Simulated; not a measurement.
# Sm2Se8Ge2K2, PBE: a self-consistent calculation at fixed positions

Program: an electronic-structure code (development build), plane waves with its own PAW datasets. The cell is strained, with displaced atoms. It was generated, and needn't be a real material.

## Input

Lengths are in Å, energies in eV and positions fractional. Keys for the starting density, mixing and convergence are left out.

```yaml
crystal:
  lattice:
    - [6.624231, -0.003182, -0.192258]
    - [-0.003285, 6.89313, 0.195784]
    - [-2.981716, 0.239565, 8.834462]
  atoms:
    - { symbol: Sm, position: [0.279164, 0.233343, 0.45182] }
    - { symbol: Sm, position: [0.674761, 0.760714, 0.525412] }
    - { symbol: Se, position: [0.44547, 0.062754, 0.721376] }
    - { symbol: Se, position: [0.520809, 0.529541, 0.290296] }
    - { symbol: Se, position: [0.528834, 0.534253, 0.713085] }
    - { symbol: Se, position: [0.508195, 0.019374, 0.267419] }
    - { symbol: Ge, position: [0.266004, 0.760772, 0.676055] }
    - { symbol: Ge, position: [0.731466, 0.275917, 0.347217] }
    - { symbol: Se, position: [0.91053, 0.247904, 0.168099] }
    - { symbol: Se, position: [0.096135, 0.759552, 0.824266] }
    - { symbol: Se, position: [0.998535, 0.699234, 0.395881] }
    - { symbol: Se, position: [0.910483, 0.221365, 0.5803] }
    - { symbol: K, position: [0.824174, 0.763449, 0.071071] }
    - { symbol: K, position: [0.20872, 0.285203, 0.92904] }
kpoints:
  mp_grid: { grid: [3, 3, 2], shift: [0.5, 0.5, 0.0] }
magnetization:
  spin_polarized: false
scf:
  occupations: { method: fermi_dirac }
  lower_state_search: "off"
hamiltonian:
  pseudopotentials: { kind: paw }
  xc: pbe
basis:
  ecutwfc: 420
```

## Result

- Free energy: -71909.8207 eV per cell, -5136.4158 eV per atom (its zero depends on the PAW datasets)
- Energy extrapolated to zero smearing: -71909.0021 eV per cell
- Valence electrons: 206
- k-points at the start of the run: 10
- Spin: not polarised

Electrons near each atom are the smooth valence density's integral over a sphere (radii in Å: Sm 1.40, Se 1.40, Ge 1.40, K 1.40). The spheres may overlap, only waves up to 11 Å⁻¹ are summed, and the values aren't ionic charges.

| Atom | Electrons |
|---|---|
| Sm 1 | 13.69 |
| Sm 2 | 13.76 |
| Se 3 | 15.14 |
| Se 4 | 15.30 |
| Se 5 | 15.17 |
| Se 6 | 15.15 |
| Ge 7 | 13.49 |
| Ge 8 | 13.75 |
| Se 9 | 15.05 |
| Se 10 | 15.32 |
| Se 11 | 14.99 |
| Se 12 | 15.29 |
| K 13 | 7.84 |
| K 14 | 7.81 |

Long-wave Fourier components of the smooth valence density, as its integral over the cell times exp(-iG·r), in electrons:

| h k l | d, Å | Re | Im |
|---|---|---|---|
| 0 0 1 | 8.734 | -49.8 | -2.74 |
| 0 1 0 | 6.885 | -1.42 | -1.77 |
| 1 0 0 | 6.214 | -11.6 | 5.94 |
| 1 0 -1 | 6.178 | -22.3 | -5.56 |
| 0 1 1 | 5.559 | -25.0 | 6.35 |
| 0 1 -1 | 5.267 | 29.2 | -2.71 |
| 1 1 0 | 4.654 | 6.68 | -7.14 |
| 1 -1 -1 | 4.649 | -7.94 | 0.11 |
| 1 -1 0 | 4.573 | -8.72 | -8.60 |
| 1 1 -1 | 4.549 | -0.16 | -2.36 |
| 1 0 1 | 4.393 | 46.2 | -10.1 |
| 0 0 2 | 4.367 | -35.0 | 4.05 |
| 1 0 -2 | 4.355 | 26.1 | 5.00 |
| 0 1 2 | 3.784 | -7.29 | -14.5 |

This state isn't known to be the ground state.
